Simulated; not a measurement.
# F6ZrTa, PBEsol: a self-consistent calculation at fixed positions

Program: an electronic-structure code (development build), plane waves with its own PAW datasets. The cell is a known structure type with other elements put in, at an estimated volume. It was generated, and needn't be a real material.

## Input

Lengths are in Å, energies in eV and positions fractional. Keys for the starting density, mixing and convergence are left out.

```yaml
crystal:
  lattice:
    - [0.0, 4.124466, 4.124466]
    - [4.124466, 0.0, 4.124466]
    - [4.124466, 4.124466, 0.0]
  atoms:
    - { symbol: F, position: [0.24575, 0.75425, 0.24575] }
    - { symbol: F, position: [0.24575, 0.75425, 0.75425] }
    - { symbol: F, position: [0.75425, 0.24575, 0.75425] }
    - { symbol: F, position: [0.75425, 0.24575, 0.24575] }
    - { symbol: F, position: [0.24575, 0.24575, 0.75425] }
    - { symbol: F, position: [0.75425, 0.75425, 0.24575] }
    - { symbol: Zr, position: [0.0, 0.0, 0.0] }
    - { symbol: Ta, position: [0.5, 0.5, 0.5] }
kpoints:
  mp_grid: { grid: [4, 4, 4], shift: [0.0, 0.0, 0.0] }
magnetization:
  spin_polarized: false
scf:
  occupations: { method: fermi_dirac }
  lower_state_search: "off"
hamiltonian:
  pseudopotentials: { kind: paw }
  xc: pbesol
basis:
  ecutwfc: 420
```

## Result

- Free energy: -18743.6554 eV per cell, -2342.9569 eV per atom (its zero depends on the PAW datasets)
- Energy extrapolated to zero smearing: -18743.5565 eV per cell
- Valence electrons: 67
- k-points at the start of the run: 8
- Spin: not polarised

Electrons near each atom are the smooth valence density's integral over a sphere (radii in Å: F 0.96, Zr 1.40, Ta 1.40). The spheres may overlap, only waves up to 11 Å⁻¹ are summed, and the values aren't ionic charges.

| Atom | Electrons |
|---|---|
| F 1 | 6.75 |
| F 2 | 6.75 |
| F 3 | 6.75 |
| F 4 | 6.75 |
| F 5 | 6.75 |
| F 6 | 6.75 |
| Zr 7 | 10.64 |
| Ta 8 | 11.35 |

Long-wave Fourier components of the smooth valence density, as its integral over the cell times exp(-iG·r), in electrons:

| h k l | d, Å | Re | Im |
|---|---|---|---|
| 0 0 1 | 4.763 | 0.11 | 0.00 |
| 0 1 0 | 4.763 | 0.11 | 0.00 |
| 1 0 0 | 4.763 | 0.11 | 0.00 |
| 1 1 1 | 4.763 | 0.11 | 0.00 |
| 0 1 1 | 4.125 | 28.8 | 0.00 |
| 1 0 1 | 4.125 | 28.8 | 0.00 |
| 1 1 0 | 4.125 | 28.8 | 0.00 |
| 0 1 -1 | 2.916 | 1.36 | 0.00 |
| 1 0 -1 | 2.916 | 1.36 | 0.00 |
| 1 1 2 | 2.916 | 1.36 | 0.00 |
| 1 2 1 | 2.916 | 1.36 | 0.00 |
| 1 -1 0 | 2.916 | 1.36 | 0.00 |
| 2 1 1 | 2.916 | 1.36 | 0.00 |
| 0 1 2 | 2.487 | -0.76 | 0.00 |

This state isn't known to be the ground state.
